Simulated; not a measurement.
# Co2Bi2Ca, PBE: a self-consistent calculation at fixed positions

Program: an electronic-structure code (development build), plane waves with its own PAW datasets. The cell is a known structure type with other elements put in, then strained and with its atoms displaced. It was generated, and needn't be a real material.

## Input

Lengths are in Å, energies in eV and positions fractional. Keys for the starting density, mixing and convergence are left out.

```yaml
crystal:
  lattice:
    - [2.344197, 4.029473, 0.048007]
    - [-2.322976, 4.017222, 0.068627]
    - [-0.033481, 0.109336, 7.547987]
  atoms:
    - { symbol: Co, position: [0.346129, 0.305591, 0.641751] }
    - { symbol: Co, position: [0.668682, 0.673412, 0.377959] }
    - { symbol: Bi, position: [0.30507, 0.356105, 0.239899] }
    - { symbol: Bi, position: [0.647316, 0.681336, 0.763799] }
    - { symbol: Ca, position: [0.017615, 0.991104, 0.997078] }
kpoints:
  mp_grid: { grid: [5, 5, 3], shift: [0.0, 0.0, 0.5] }
magnetization:
  spin_polarized: false
scf:
  occupations: { method: fermi_dirac }
  lower_state_search: "off"
hamiltonian:
  pseudopotentials: { kind: paw }
  xc: pbe
basis:
  ecutwfc: 420
```

## Result

- Free energy: -36860.0177 eV per cell, -7372.0035 eV per atom (its zero depends on the PAW datasets)
- Energy extrapolated to zero smearing: -36859.8787 eV per cell
- Valence electrons: 74
- k-points at the start of the run: 38
- Spin: not polarised

Electrons near each atom are the smooth valence density's integral over a sphere (radii in Å: Co 1.39, Bi 1.40, Ca 1.40). The spheres may overlap, only waves up to 11 Å⁻¹ are summed, and the values aren't ionic charges.

| Atom | Electrons |
|---|---|
| Co 1 | 16.09 |
| Co 2 | 16.06 |
| Bi 3 | 12.87 |
| Bi 4 | 12.91 |
| Ca 5 | 8.42 |

Long-wave Fourier components of the smooth valence density, as its integral over the cell times exp(-iG·r), in electrons:

| h k l | d, Å | Re | Im |
|---|---|---|---|
| 0 0 1 | 7.545 | -11.0 | 1.49 |
| 1 0 0 | 4.046 | -17.9 | -1.52 |
| 0 1 0 | 4.027 | -15.2 | 0.88 |
| 1 1 0 | 4.022 | -19.4 | -1.02 |
| 0 0 2 | 3.773 | -15.1 | 1.00 |
| 1 1 1 | 3.593 | 15.5 | 0.34 |
| 0 1 1 | 3.586 | 15.6 | 2.74 |
| 1 0 1 | 3.576 | 16.0 | -5.86 |
| 1 0 -1 | 3.556 | 14.3 | 1.57 |
| 0 1 -1 | 3.521 | 10.2 | -2.73 |
| 1 1 -1 | 3.507 | 16.3 | 0.99 |
| 1 1 2 | 2.792 | 35.4 | -2.21 |
| 0 1 2 | 2.784 | -10.3 | 0.92 |
| 1 0 2 | 2.769 | -8.88 | 3.50 |

This state isn't known to be the ground state.
